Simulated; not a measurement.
# MnCl2, revPBE0: a self-consistent calculation at fixed positions

Program: an electronic-structure code (development build), plane waves with its own PAW datasets. The cell is strained, with displaced atoms. It was generated, and needn't be a real material.

## Input

Lengths are in Å, energies in eV and positions fractional. Keys for the starting density, mixing and convergence are left out.

```yaml
crystal:
  lattice:
    - [3.683544, -0.01374, -0.014094]
    - [-1.853671, 3.242526, -0.027662]
    - [-0.014334, -2.220418, 5.948235]
  atoms:
    - { symbol: Mn, position: [0.053338, 0.026352, 0.023294], spin: 4.5 }
    - { symbol: Cl, position: [0.259568, 0.441739, 0.777356], spin: 0.0 }
    - { symbol: Cl, position: [0.751775, 0.463994, 0.243453], spin: 0.0 }
kpoints:
  mp_grid: { grid: [4, 4, 2], shift: [0, 0, 0] }
magnetization:
  spin_polarized: true
scf:
  occupations: { method: fermi_dirac, width: 0.0165 }
hamiltonian:
  pseudopotentials: { kind: paw }
  xc: revpbe0
basis:
  ecutwfc: 420
```

## Result

The hybrid ran on the mesh above. Its free energy and density were then corrected to a 6×6×3 mesh, by adding the change that a revPBE run showed between the two meshes.

- Free energy: -6070.2087 eV per cell, -2023.4029 eV per atom (its zero depends on the PAW datasets)
- Valence electrons: 29
- k-points at the start of the run: 20
- Spin: collinear
- Total spin moment of the cell: about 5.0 μB

Electrons near each atom are the smooth valence density's integral over a sphere (radii in Å: Mn 1.40, Cl 1.28). The spheres may overlap, only waves up to 11 Å⁻¹ are summed, and the values aren't ionic charges. The spin moments are the program's own, from other spheres that don't overlap.

| Atom | Electrons | Spin moment, μB |
|---|---|---|
| Mn 1 | 13.89 | 4.40 |
| Cl 2 | 6.29 | 0.08 |
| Cl 3 | 6.32 | 0.08 |

Long-wave Fourier components of the smooth valence density, as the integral over the cell of the density times exp(-iG·r), in electrons:

| h k l | d, Å | Re | Im |
|---|---|---|---|
| 0 0 1 | 5.924 | 14.3 | -1.97 |
| 0 1 -1 | 3.195 | 9.34 | -0.70 |
| 1 -1 0 | 3.158 | 11.1 | -2.01 |
| 1 0 0 | 3.131 | 9.72 | -3.46 |
| 1 -1 1 | 3.024 | 3.37 | -0.49 |
| 1 0 -1 | 3.020 | 3.03 | -2.18 |
| 0 1 0 | 3.019 | 3.37 | -3.83 |
| 0 0 2 | 2.962 | 3.16 | -2.09 |
| 0 1 -2 | 2.642 | 14.5 | 3.49 |
| 1 -1 -1 | 2.598 | 14.8 | -1.67 |
| 1 0 1 | 2.571 | 13.7 | -4.89 |
| 1 0 -2 | 2.395 | 7.92 | -0.49 |
| 1 -1 2 | 2.388 | 6.59 | -3.27 |
| 0 1 1 | 2.367 | 8.12 | -2.80 |

This state isn't known to be the ground state. The atoms' spin moments are those before the correction to the finer mesh.
